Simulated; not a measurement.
# ThGe, PBE: a self-consistent calculation at fixed positions

Program: an electronic-structure code (development build), plane waves with its own PAW datasets. The cell is disordered. It was generated, and needn't be a real material.

## Input

Lengths are in Å, energies in eV and positions fractional. Keys for the starting density, mixing and convergence are left out.

```yaml
crystal:
  lattice:
    - [3.908714, 0.07208, 0.319086]
    - [-0.565799, 4.261249, -0.746255]
    - [0.89684, 0.224358, 3.674234]
  atoms:
    - { symbol: Th, position: [0.980228, 0.793156, 0.056154] }
    - { symbol: Ge, position: [0.572274, 0.276615, 0.665636] }
kpoints:
  mp_grid: { grid: [5, 4, 5], shift: [0.5, 0.5, 0.0] }
magnetization:
  spin_polarized: false
scf:
  occupations: { method: gaussian, width: 0.1696 }
  lower_state_search: "off"
hamiltonian:
  pseudopotentials: { kind: paw }
  xc: pbe
basis:
  ecutwfc: 420
```

## Result

- Free energy: -17529.4988 eV per cell, -8764.7494 eV per atom (its zero depends on the PAW datasets)
- Energy extrapolated to zero smearing: -17529.4938 eV per cell
- Valence electrons: 26
- k-points at the start of the run: 50
- Spin: not polarised

Electrons near each atom are the smooth valence density's integral over a sphere (radii in Å: Th 1.40, Ge 1.40). The spheres may overlap, only waves up to 11 Å⁻¹ are summed, and the values aren't ionic charges.

| Atom | Electrons |
|---|---|
| Th 1 | 8.46 |
| Ge 2 | 12.86 |

Long-wave Fourier components of the smooth valence density, as its integral over the cell times exp(-iG·r), in electrons:

| h k l | d, Å | Re | Im |
|---|---|---|---|
| 0 1 0 | 4.304 | -0.14 | -5.05 |
| 1 0 0 | 3.708 | -4.36 | 5.43 |
| 0 0 1 | 3.575 | -0.58 | 7.44 |
| 1 0 1 | 3.084 | 4.60 | -10.8 |
| 1 -1 0 | 2.938 | -1.30 | -12.5 |
| 0 1 -1 | 2.905 | -7.53 | 9.56 |
| 1 -1 1 | 2.726 | 9.01 | -0.82 |
| 1 1 0 | 2.696 | 5.61 | 10.2 |
| 0 1 1 | 2.618 | 9.80 | 5.38 |
| 1 1 1 | 2.333 | -7.06 | 2.51 |
| 1 0 -1 | 2.254 | 8.14 | 5.18 |
| 0 2 0 | 2.152 | -8.46 | 3.30 |
| 1 1 -1 | 2.008 | 2.70 | -5.50 |
| 1 -1 -1 | 1.986 | -4.19 | 4.42 |

This state isn't known to be the ground state.
